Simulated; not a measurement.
# Ga2C2, a composed functional: a self-consistent calculation at fixed positions

Program: an electronic-structure code (development build), plane waves with its own PAW datasets. The cell is a known structure type with other elements put in, at an estimated volume. It was generated, and needn't be a real material.

## Input

Lengths are in Å, energies in eV and positions fractional. Keys for the starting density, mixing and convergence are left out.

```yaml
crystal:
  lattice:
    - [0.0, 3.803644, 0.0]
    - [3.298149, -1.901822, 0.0]
    - [1.097778, 1.901822, -6.208591]
  atoms:
    - { symbol: Ga, position: [0.0, 0.0, 0.0] }
    - { symbol: Ga, position: [0.0, 0.5, 0.5] }
    - { symbol: C, position: [0.5, 0.75, 0.75] }
    - { symbol: C, position: [0.5, 0.25, 0.25] }
kpoints:
  mp_grid: { grid: [4, 3, 2], shift: [0, 0, 0] }
magnetization:
  spin_polarized: false
scf:
  occupations: { method: fermi_dirac, width: 0.0632 }
hamiltonian:
  pseudopotentials: { kind: paw }
  xc:
    exchange: hjs_pbesol
    correlation: pbesol
    exx: { coeff: 0.255, omega: 0.205 }
basis:
  ecutwfc: 420
```

## Result

The hybrid ran on the mesh above. Its free energy and density were then corrected to a 6×6×3 mesh, by adding the change that a PBEsol run showed between the two meshes.

- Free energy: -7995.4101 eV per cell, -1998.8525 eV per atom (its zero depends on the PAW datasets)
- Valence electrons: 34
- k-points at the start of the run: 14
- Spin: not polarised

Electrons near each atom are the smooth valence density's integral over a sphere (radii in Å: Ga 1.40, C 1.06). The spheres may overlap, only waves up to 11 Å⁻¹ are summed, and the values aren't ionic charges.

| Atom | Electrons |
|---|---|
| Ga 1 | 11.49 |
| Ga 2 | 11.49 |
| C 3 | 3.03 |
| C 4 | 3.03 |

Long-wave Fourier components of the smooth valence density, as its integral over the cell times exp(-iG·r), in electrons:

| h k l | d, Å | Re | Im |
|---|---|---|---|
| 0 1 1 | 3.109 | 13.7 | 0.00 |
| 1 0 0 | 3.107 | 13.7 | 0.00 |
| 1 -1 1 | 3.107 | 13.7 | 0.00 |
| 0 0 2 | 3.104 | 13.7 | 0.00 |
| 0 1 -1 | 2.692 | 20.6 | 0.00 |
| 1 0 2 | 2.690 | 20.6 | 0.00 |
| 1 -1 -1 | 2.690 | 20.6 | 0.00 |
| 1 1 1 | 1.904 | 15.2 | 0.00 |
| 1 -2 0 | 1.904 | 15.2 | 0.00 |
| 2 -1 1 | 1.902 | 15.1 | 0.00 |
| 0 1 3 | 1.902 | 15.2 | 0.00 |
| 1 0 -2 | 1.902 | 15.2 | 0.00 |
| 1 -1 3 | 1.902 | 15.2 | 0.00 |
| 0 2 0 | 1.624 | 10.8 | 0.00 |

This state isn't known to be the ground state.
